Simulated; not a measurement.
# Li6Se2, PBE: a self-consistent calculation at fixed positions

Program: an electronic-structure code (development build), plane waves with its own PAW datasets. The cell is a known structure type with other elements put in, then strained and with its atoms displaced. It was generated, and needn't be a real material.

## Input

Lengths are in Å, energies in eV and positions fractional. Keys for the starting density, mixing and convergence are left out.

```yaml
crystal:
  lattice:
    - [4.345244, -0.018748, 0.101516]
    - [-2.188859, 3.766355, 0.136083]
    - [0.181411, 0.385542, 7.60679]
  atoms:
    - { symbol: Li, position: [0.002579, 0.014462, 0.256036] }
    - { symbol: Li, position: [0.995438, 0.993781, 0.756] }
    - { symbol: Li, position: [0.340654, 0.661415, 0.588098] }
    - { symbol: Li, position: [0.652713, 0.332752, 0.084253] }
    - { symbol: Li, position: [0.336144, 0.679388, 0.914564] }
    - { symbol: Li, position: [0.64674, 0.320995, 0.421333] }
    - { symbol: Se, position: [0.340892, 0.660234, 0.244475] }
    - { symbol: Se, position: [0.6765, 0.347358, 0.754805] }
kpoints:
  mp_grid: { grid: [5, 5, 3], shift: [0.0, 0.0, 0.0] }
magnetization:
  spin_polarized: false
scf:
  occupations: { method: fermi_dirac }
  lower_state_search: "off"
hamiltonian:
  pseudopotentials: { kind: paw }
  xc: pbe
basis:
  ecutwfc: 420
```

## Result

- Free energy: -12171.8106 eV per cell, -1521.4763 eV per atom (its zero depends on the PAW datasets)
- Energy extrapolated to zero smearing: -12171.7659 eV per cell
- Valence electrons: 50
- k-points at the start of the run: 38
- Spin: not polarised

Electrons near each atom are the smooth valence density's integral over a sphere (radii in Å: Li 1.40, Se 1.40). The spheres may overlap, only waves up to 11 Å⁻¹ are summed, and the values aren't ionic charges.

| Atom | Electrons |
|---|---|
| Li 1 | 2.91 |
| Li 2 | 2.92 |
| Li 3 | 2.72 |
| Li 4 | 2.77 |
| Li 5 | 2.77 |
| Li 6 | 2.70 |
| Se 7 | 15.11 |
| Se 8 | 15.12 |

Long-wave Fourier components of the smooth valence density, as its integral over the cell times exp(-iG·r), in electrons:

| h k l | d, Å | Re | Im |
|---|---|---|---|
| 0 0 1 | 7.572 | 0.94 | 0.15 |
| 0 0 2 | 3.786 | -24.7 | 0.09 |
| 1 -1 0 | 3.776 | -10.7 | 0.36 |
| 0 1 0 | 3.743 | -13.3 | 0.18 |
| 1 0 0 | 3.736 | -12.5 | 0.51 |
| 0 1 1 | 3.498 | 15.7 | -0.28 |
| 1 0 1 | 3.479 | -17.8 | 1.15 |
| 1 -1 -1 | 3.391 | -18.2 | 0.75 |
| 1 -1 1 | 3.367 | 17.1 | -0.85 |
| 1 0 -1 | 3.235 | 16.5 | -1.20 |
| 0 1 -1 | 3.229 | -15.8 | 0.78 |
| 0 1 2 | 2.806 | 7.49 | 0.21 |
| 1 0 2 | 2.790 | 3.69 | -0.08 |
| 1 -1 -2 | 2.686 | 2.84 | -0.68 |

This state isn't known to be the ground state.
